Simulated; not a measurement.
# Al2B2O4I6, PBE: a self-consistent calculation at fixed positions

Program: an electronic-structure code (development build), plane waves with its own PAW datasets. The cell is a known structure type with other elements put in, at an estimated volume. It was generated, and needn't be a real material.

## Input

Lengths are in Å, energies in eV and positions fractional. Keys for the starting density, mixing and convergence are left out.

```yaml
crystal:
  lattice:
    - [6.744048, 0.0, 0.0]
    - [-2.64147, 7.563579, 0.0]
    - [-2.435868, -1.51182, 8.021407]
  atoms:
    - { symbol: Al, position: [0.29391, 0.80173, 0.15625] }
    - { symbol: Al, position: [0.70609, 0.19827, 0.84375] }
    - { symbol: B, position: [0.38633, 0.75372, 0.77283] }
    - { symbol: B, position: [0.61367, 0.24628, 0.22717] }
    - { symbol: O, position: [0.382, 0.7677, 0.9637] }
    - { symbol: O, position: [0.618, 0.2323, 0.0363] }
    - { symbol: O, position: [0.5814, 0.9379, 0.7692] }
    - { symbol: O, position: [0.4186, 0.0621, 0.2308] }
    - { symbol: I, position: [0.46215, 0.67201, 0.35508] }
    - { symbol: I, position: [0.53785, 0.32799, 0.64492] }
    - { symbol: I, position: [0.91884, 0.71687, 0.08914] }
    - { symbol: I, position: [0.08116, 0.28313, 0.91086] }
    - { symbol: I, position: [0.07711, 0.79712, 0.63785] }
    - { symbol: I, position: [0.92289, 0.20288, 0.36215] }
kpoints:
  mp_grid: { grid: [3, 3, 3], shift: [0.0, 0.0, 0.5] }
magnetization:
  spin_polarized: false
scf:
  occupations: { method: fermi_dirac, width: 0.0155 }
  lower_state_search: "off"
hamiltonian:
  pseudopotentials: { kind: paw }
  xc: pbe
basis:
  ecutwfc: 420
```

## Result

- Free energy: -48730.4692 eV per cell, -3480.7478 eV per atom (its zero depends on the PAW datasets)
- Energy extrapolated to zero smearing: -48730.4578 eV per cell
- Valence electrons: 138
- k-points at the start of the run: 14
- Spin: not polarised

Electrons near each atom are the smooth valence density's integral over a sphere (radii in Å: Al 1.40, B 1.15, O 0.95, I 1.40). The spheres may overlap, only waves up to 11 Å⁻¹ are summed, and the values aren't ionic charges.

| Atom | Electrons |
|---|---|
| Al 1 | 2.93 |
| Al 2 | 2.93 |
| B 3 | 2.78 |
| B 4 | 2.78 |
| O 5 | 5.60 |
| O 6 | 5.60 |
| O 7 | 5.59 |
| O 8 | 5.59 |
| I 9 | 15.20 |
| I 10 | 15.20 |
| I 11 | 15.19 |
| I 12 | 15.19 |
| I 13 | 15.02 |
| I 14 | 15.02 |

Long-wave Fourier components of the smooth valence density, as its integral over the cell times exp(-iG·r), in electrons:

| h k l | d, Å | Re | Im |
|---|---|---|---|
| 0 0 1 | 8.021 | 3.21 | 0.00 |
| 0 1 0 | 7.433 | 1.69 | 0.00 |
| 0 1 -1 | 6.038 | -5.14 | 0.00 |
| 1 0 0 | 6.012 | 0.45 | 0.00 |
| 1 -1 0 | 5.837 | -11.8 | 0.00 |
| 1 0 -1 | 5.817 | 3.35 | 0.00 |
| 1 -1 -1 | 5.168 | -19.5 | 0.00 |
| 0 1 1 | 5.009 | 6.28 | 0.00 |
| 1 -1 1 | 4.371 | 9.21 | 0.00 |
| 1 0 1 | 4.193 | 17.9 | 0.00 |
| 1 1 -1 | 4.157 | -13.6 | 0.00 |
| 0 0 2 | 4.011 | -4.04 | 0.00 |
| 1 1 0 | 4.010 | 17.1 | 0.00 |
| 1 0 -2 | 3.999 | 10.4 | 0.00 |

This state isn't known to be the ground state.
